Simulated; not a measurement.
# Sb2P2O8, a composed functional: a self-consistent calculation at fixed positions

Program: an electronic-structure code (development build), plane waves with its own PAW datasets. The cell is a known structure type with other elements put in, at an estimated volume, with no exact symmetry. It was generated, and needn't be a real material.

## Input

Lengths are in Å, energies in eV and positions fractional. Keys for the starting density, mixing and convergence are left out.

```yaml
crystal:
  lattice:
    - [4.81903218, 0.09197612, 0.18517269]
    - [0.13306339, 6.98877603, -0.1843637]
    - [-0.33275014, -0.13199436, 4.47972143]
  atoms:
    - { symbol: Sb, position: [0.147488, 0.988975, 0.209132] }
    - { symbol: Sb, position: [0.878645, 0.493269, 0.808813] }
    - { symbol: P, position: [0.323697, 0.499292, 0.342888] }
    - { symbol: P, position: [0.755203, 0.000373, 0.694682] }
    - { symbol: O, position: [0.232412, 0.338397, 0.131224] }
    - { symbol: O, position: [0.792591, 0.819289, 0.854791] }
    - { symbol: O, position: [0.145628, 0.652359, 0.248742] }
    - { symbol: O, position: [0.918398, 0.151627, 0.748198] }
    - { symbol: O, position: [0.599466, 0.575153, 0.257263] }
    - { symbol: O, position: [0.406566, 0.103829, 0.747109] }
    - { symbol: O, position: [0.330825, 0.464553, 0.66994] }
    - { symbol: O, position: [0.709744, 0.904963, 0.346042] }
kpoints:
  mp_grid: { grid: [4, 3, 4], shift: [0.5, 0.5, 0.5] }
magnetization:
  spin_polarized: false
scf:
  occupations: { method: gaussian, width: 0.01 }
  lower_state_search: "off"
hamiltonian:
  pseudopotentials: { kind: paw }
  xc: { exchange: r2scan, correlation: pbesol }
basis:
  ecutwfc: 500
```

## Result

- Free energy: -19094.1938 eV per cell, -1591.1828 eV per atom (its zero depends on the PAW datasets)
- Energy extrapolated to zero smearing: -19094.1938 eV per cell
- Valence electrons: 88
- k-points at the start of the run: 24
- Spin: not polarised

Electrons near each atom are the smooth valence density's integral over a sphere (radii in Å: Sb 1.40, P 1.39, O 0.95). The spheres may overlap, only waves up to 11 Å⁻¹ are summed, and the values aren't ionic charges.

| Atom | Electrons |
|---|---|
| Sb 1 | 12.55 |
| Sb 2 | 12.56 |
| P 3 | 11.03 |
| P 4 | 9.59 |
| O 5 | 5.97 |
| O 6 | 5.97 |
| O 7 | 6.09 |
| O 8 | 6.16 |
| O 9 | 5.92 |
| O 10 | 5.62 |
| O 11 | 5.96 |
| O 12 | 5.76 |

Long-wave Fourier components of the smooth valence density, as the integral over the cell of the density times exp(-iG·r), in electrons:

| h k l | d, Å | Re | Im |
|---|---|---|---|
| 0 1 0 | 6.977 | -2.02 | 1.77 |
| 1 0 0 | 4.817 | 10.9 | -2.13 |
| 0 0 1 | 4.484 | 5.23 | 0.39 |
| 1 1 0 | 4.031 | -7.03 | 1.61 |
| 1 -1 0 | 3.901 | 12.2 | 0.83 |
| 0 1 -1 | 3.872 | -12.5 | 3.73 |
| 0 1 1 | 3.680 | 10.2 | -6.00 |
| 0 2 0 | 3.488 | 25.1 | -1.07 |
| 1 0 -1 | 3.340 | 24.3 | -2.78 |
| 1 0 1 | 3.228 | -9.11 | 1.68 |
| 1 1 -1 | 3.093 | -3.67 | 5.69 |
| 1 -1 1 | 2.948 | -0.05 | -16.4 |
| 1 -1 -1 | 2.938 | 2.15 | 3.04 |
| 1 1 1 | 2.911 | -5.59 | -16.4 |

This state isn't known to be the ground state.
